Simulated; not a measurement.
# CuO2Sr2Cl2, r2SCAN: a self-consistent calculation at fixed positions

Program: an electronic-structure code (development build), plane waves with its own PAW datasets. The cell is a known structure type with other elements put in, then strained and with its atoms displaced. It was generated, and needn't be a real material.

## Input

Lengths are in Å, energies in eV and positions fractional. Keys for the starting density, mixing and convergence are left out.

```yaml
crystal:
  lattice:
    - [-0.059876, 4.072863, 0.053801]
    - [3.933301, -0.059876, 0.088125]
    - [1.766035, 1.902293, -7.640365]
  atoms:
    - { symbol: Cu, position: [0.0013, 0.00467, 0.020943] }
    - { symbol: O, position: [0.570717, 0.976982, 0.002745] }
    - { symbol: O, position: [0.988078, 0.513023, 0.990049] }
    - { symbol: Sr, position: [0.384576, 0.418371, 0.216301] }
    - { symbol: Sr, position: [0.621725, 0.646473, 0.780872] }
    - { symbol: Cl, position: [0.198073, 0.189377, 0.644984] }
    - { symbol: Cl, position: [0.831568, 0.819066, 0.351079] }
kpoints:
  mp_grid: { grid: [5, 5, 3], shift: [0.5, 0.0, 0.0] }
magnetization:
  spin_polarized: false
scf:
  occupations: { method: fermi_dirac, width: 0.0378 }
  lower_state_search: "off"
hamiltonian:
  pseudopotentials: { kind: paw }
  xc: r2scan
basis:
  ecutwfc: 500
```

## Result

- Free energy: -17056.2202 eV per cell, -2436.6029 eV per atom (its zero depends on the PAW datasets)
- Energy extrapolated to zero smearing: -17056.2180 eV per cell
- Valence electrons: 65
- k-points at the start of the run: 38
- Spin: not polarised

Electrons near each atom are the smooth valence density's integral over a sphere (radii in Å: Cu 1.40, O 0.95, Sr 1.40, Cl 1.28). The spheres may overlap, only waves up to 11 Å⁻¹ are summed, and the values aren't ionic charges.

| Atom | Electrons |
|---|---|
| Cu 1 | 19.14 |
| O 2 | 5.72 |
| O 3 | 5.68 |
| Sr 4 | 8.07 |
| Sr 5 | 8.09 |
| Cl 6 | 6.28 |
| Cl 7 | 6.31 |

Long-wave Fourier components of the smooth valence density, as the integral over the cell of the density times exp(-iG·r), in electrons:

| h k l | d, Å | Re | Im |
|---|---|---|---|
| 0 0 1 | 7.703 | 25.4 | -2.14 |
| 1 0 0 | 3.962 | 11.4 | 2.29 |
| 1 0 1 | 3.909 | 11.1 | 0.54 |
| 0 0 2 | 3.852 | 12.2 | -3.95 |
| 0 1 0 | 3.849 | 10.7 | 2.43 |
| 0 1 1 | 3.767 | 10.9 | -0.03 |
| 1 0 -1 | 3.234 | 12.8 | 4.55 |
| 0 1 -1 | 3.191 | 12.0 | 2.25 |
| 1 0 2 | 3.148 | 11.1 | -0.37 |
| 0 1 2 | 3.055 | 10.8 | -4.69 |
| 1 -1 0 | 2.871 | 21.5 | 3.23 |
| 1 1 1 | 2.784 | 19.9 | -3.73 |
| 1 -1 1 | 2.703 | 4.26 | 0.53 |
| 1 -1 -1 | 2.679 | 3.75 | 4.50 |

This state isn't known to be the ground state.
